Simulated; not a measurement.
# Ce2Pb4, PBE +U: a self-consistent calculation at fixed positions

Program: an electronic-structure code (development build), plane waves with its own PAW datasets. The cell is a known structure type with other elements put in, then strained and with its atoms displaced. It was generated, and needn't be a real material.

## Input

Lengths are in Å, energies in eV and positions fractional. Keys for the starting density, mixing and convergence are left out.

```yaml
crystal:
  lattice:
    - [-0.137225, 6.009584, -0.165007]
    - [5.357385, -3.125284, 0.02311]
    - [0.067062, 0.163593, -5.810674]
  atoms:
    - { symbol: Ce, position: [0.154108, 0.013419, 0.731075] }
    - { symbol: Ce, position: [0.764859, 0.988645, 0.216379] }
    - { symbol: Pb, position: [0.92485, 0.353768, 0.769222] }
    - { symbol: Pb, position: [0.133358, 0.704757, 0.324287] }
    - { symbol: Pb, position: [0.407813, 0.30326, 0.259288] }
    - { symbol: Pb, position: [0.539411, 0.67018, 0.76764] }
kpoints:
  mp_grid: { grid: [4, 4, 3], shift: [0.0, 0.5, 0.0] }
magnetization:
  spin_polarized: true
scf:
  occupations: { method: fermi_dirac }
hamiltonian:
  pseudopotentials: { kind: paw }
  xc: pbe
  hubbard:
    projectors: all-electron-ortho-atomic
    sites: [{ species: Ce, l: f, u_eff: 2.68 }]
basis:
  ecutwfc: 420
```

## Result

- Free energy: -60775.9466 eV per cell, -10129.3244 eV per atom (its zero depends on the PAW datasets)
- Energy extrapolated to zero smearing: -60775.8478 eV per cell
- Valence electrons: 80
- k-points at the start of the run: 24
- Spin: collinear
- Total spin moment of the cell: about 2.4 μB

Electrons near each atom are the smooth valence density's integral over a sphere (radii in Å: Ce 1.40, Pb 1.40). The spheres may overlap, only waves up to 11 Å⁻¹ are summed, and the values aren't ionic charges. The spin moments are the program's own, from other spheres that don't overlap.

| Atom | Electrons | Spin moment, μB |
|---|---|---|
| Ce 1 | 9.42 | 1.02 |
| Ce 2 | 9.35 | 1.05 |
| Pb 3 | 12.09 | 0.01 |
| Pb 4 | 12.10 | 0.01 |
| Pb 5 | 12.07 | 0.01 |
| Pb 6 | 12.09 | 0.01 |

Long-wave Fourier components of the smooth valence density, as its integral over the cell times exp(-iG·r), in electrons:

| h k l | d, Å | Re | Im |
|---|---|---|---|
| 0 0 1 | 5.803 | -2.42 | 1.25 |
| 1 -1 0 | 5.324 | 3.17 | 3.17 |
| 0 1 0 | 5.283 | -2.04 | 0.96 |
| 1 0 0 | 5.115 | 2.80 | -5.09 |
| 1 -1 1 | 3.998 | -6.23 | 6.79 |
| 1 0 1 | 3.957 | -9.01 | 11.0 |
| 0 1 1 | 3.956 | 0.17 | -8.09 |
| 0 1 -1 | 3.860 | 1.31 | 1.21 |
| 1 -1 -1 | 3.851 | 11.7 | 4.23 |
| 1 0 -1 | 3.728 | 3.69 | 1.59 |
| 1 -2 0 | 3.101 | 9.69 | 1.42 |
| 2 -1 0 | 2.999 | -33.7 | -4.05 |
| 1 1 0 | 2.977 | 4.98 | -0.44 |
| 0 0 2 | 2.901 | -33.4 | 7.20 |

This state isn't known to be the ground state. An open f shell has many self-consistent states, and a run often ends in a higher one.
